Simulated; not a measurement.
# Ca4Mn2O6, r2SCAN: a self-consistent calculation at fixed positions

Program: an electronic-structure code (development build), plane waves with its own PAW datasets. The cell is a known structure type with other elements put in, at an estimated volume. It was generated, and needn't be a real material.

## Input

Lengths are in Å, energies in eV and positions fractional. Keys for the starting density, mixing and convergence are left out.

```yaml
crystal:
  lattice:
    - [0.0, -3.78494034, 3.26412276]
    - [6.12911958, -1.89247017, -1.63206138]
    - [6.12911958, 1.89247017, 1.63206138]
  atoms:
    - { symbol: Ca, position: [0.25, 0.9, 0.4] }
    - { symbol: Ca, position: [0.75, 0.4, 0.9] }
    - { symbol: Ca, position: [0.25, 0.6, 0.1] }
    - { symbol: Ca, position: [0.75, 0.1, 0.6] }
    - { symbol: Mn, position: [0.25, 0.25, 0.75] }
    - { symbol: Mn, position: [0.75, 0.75, 0.25] }
    - { symbol: O, position: [0.25, 0.09, 0.59] }
    - { symbol: O, position: [0.75, 0.59, 0.09] }
    - { symbol: O, position: [0.25, 0.41, 0.91] }
    - { symbol: O, position: [0.75, 0.91, 0.41] }
    - { symbol: O, position: [0.0, 0.0, 0.0] }
    - { symbol: O, position: [0.5, 0.5, 0.5] }
kpoints:
  mp_grid: { grid: [4, 4, 4], shift: [0.5, 0.0, 0.0] }
magnetization:
  spin_polarized: true
scf:
  occupations: { method: fermi_dirac }
hamiltonian:
  pseudopotentials: { kind: paw }
  xc: r2scan
basis:
  ecutwfc: 500
```

## Result

- Free energy: -18523.6112 eV per cell, -1543.6343 eV per atom (its zero depends on the PAW datasets)
- Energy extrapolated to zero smearing: -18523.5954 eV per cell
- Valence electrons: 106
- k-points at the start of the run: 20
- Spin: collinear
- Total spin moment of the cell: about 7.0 μB

Electrons near each atom are the smooth valence density's integral over a sphere (radii in Å: Ca 1.40, Mn 1.40, O 0.95). The spheres may overlap, only waves up to 11 Å⁻¹ are summed, and the values aren't ionic charges. The spin moments are the program's own, from other spheres that don't overlap.

| Atom | Electrons | Spin moment, μB |
|---|---|---|
| Ca 1 | 8.59 | 0.00 |
| Ca 2 | 8.59 | 0.00 |
| Ca 3 | 8.59 | 0.00 |
| Ca 4 | 8.59 | 0.00 |
| Mn 5 | 15.18 | 2.94 |
| Mn 6 | 15.18 | 2.94 |
| O 7 | 5.72 | 0.02 |
| O 8 | 5.72 | 0.02 |
| O 9 | 5.72 | 0.02 |
| O 10 | 5.72 | 0.02 |
| O 11 | 5.82 | 0.05 |
| O 12 | 5.82 | 0.05 |

Long-wave Fourier components of the smooth valence density, as its integral over the cell times exp(-iG·r), in electrons:

| h k l | d, Å | Re | Im |
|---|---|---|---|
| 0 1 1 | 6.129 | 18.3 | 0.00 |
| 1 0 -1 | 3.616 | -8.42 | 0.00 |
| 1 1 0 | 3.616 | -8.42 | 0.00 |
| 1 0 1 | 3.154 | 26.6 | 0.00 |
| 1 -1 0 | 3.154 | 26.6 | 0.00 |
| 0 2 2 | 3.065 | -0.21 | 0.00 |
| 1 2 1 | 2.777 | -14.0 | 0.00 |
| 1 -1 -2 | 2.777 | -14.0 | 0.00 |
| 1 1 2 | 2.550 | 28.9 | 0.00 |
| 1 -2 -1 | 2.550 | 28.9 | 0.00 |
| 2 0 0 | 2.472 | -44.6 | 0.00 |
| 0 1 -1 | 2.472 | -44.6 | 0.00 |
| 2 1 1 | 2.292 | 1.89 | 0.00 |
| 2 -1 -1 | 2.292 | 1.89 | 0.00 |

This state isn't known to be the ground state.
